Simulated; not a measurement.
# Sc2Ce2Si2, PBE: a self-consistent calculation at fixed positions

Program: an electronic-structure code (development build), plane waves with its own PAW datasets. The cell is strained, with displaced atoms. It was generated, and needn't be a real material.

## Input

Lengths are in Å, energies in eV and positions fractional. Keys for the starting density, mixing and convergence are left out.

```yaml
crystal:
  lattice:
    - [-0.032666, 4.37255, -0.034408]
    - [4.337868, -0.032666, 0.012015]
    - [2.13053, 2.23315, -7.759039]
  atoms:
    - { symbol: Sc, position: [0.493082, 0.997583, 0.018322] }
    - { symbol: Sc, position: [0.989848, 0.490888, 0.01079] }
    - { symbol: Ce, position: [0.349024, 0.319817, 0.35644] }
    - { symbol: Ce, position: [0.637739, 0.66482, 0.661981] }
    - { symbol: Si, position: [0.116545, 0.112676, 0.743361] }
    - { symbol: Si, position: [0.869885, 0.889164, 0.236113] }
kpoints:
  mp_grid: { grid: [4, 4, 3], shift: [0.0, 0.0, 0.5] }
magnetization:
  spin_polarized: true
scf:
  occupations: { method: fermi_dirac }
hamiltonian:
  pseudopotentials: { kind: paw }
  xc: pbe
basis:
  ecutwfc: 420
```

## Result

- Free energy: -18697.6084 eV per cell, -3116.2681 eV per atom (its zero depends on the PAW datasets)
- Energy extrapolated to zero smearing: -18697.3371 eV per cell
- Valence electrons: 54
- k-points at the start of the run: 26
- Spin: collinear
- Total spin moment of the cell: about 2.8 μB

Electrons near each atom are the smooth valence density's integral over a sphere (radii in Å: Sc 1.40, Ce 1.40, Si 1.40). The spheres may overlap, only waves up to 11 Å⁻¹ are summed, and the values aren't ionic charges. The spin moments are the program's own, from other spheres that don't overlap.

| Atom | Electrons | Spin moment, μB |
|---|---|---|
| Sc 1 | 9.59 | 0.12 |
| Sc 2 | 9.59 | 0.12 |
| Ce 3 | 9.33 | 0.89 |
| Ce 4 | 9.31 | 0.85 |
| Si 5 | 3.27 | -0.03 |
| Si 6 | 3.37 | -0.02 |

Long-wave Fourier components of the smooth valence density, as its integral over the cell times exp(-iG·r), in electrons:

| h k l | d, Å | Re | Im |
|---|---|---|---|
| 0 0 1 | 7.747 | 8.27 | -1.13 |
| 1 0 1 | 4.225 | -0.99 | 0.99 |
| 1 0 0 | 4.190 | -5.65 | -0.07 |
| 0 1 0 | 4.183 | -3.27 | -0.69 |
| 0 1 1 | 4.171 | -3.63 | -0.47 |
| 0 0 2 | 3.873 | 6.61 | -2.85 |
| 1 0 2 | 3.363 | 8.36 | -0.35 |
| 0 1 -1 | 3.330 | 8.69 | 1.32 |
| 0 1 2 | 3.313 | 8.20 | -1.92 |
| 1 0 -1 | 3.311 | 8.53 | 0.93 |
| 1 -1 0 | 3.102 | -1.02 | -0.17 |
| 1 1 1 | 3.056 | -1.22 | 0.55 |
| 1 -1 1 | 2.895 | -18.0 | 1.29 |
| 1 -1 -1 | 2.865 | -15.6 | -1.47 |

This state isn't known to be the ground state. An open f shell has many self-consistent states, and a run often ends in a higher one.
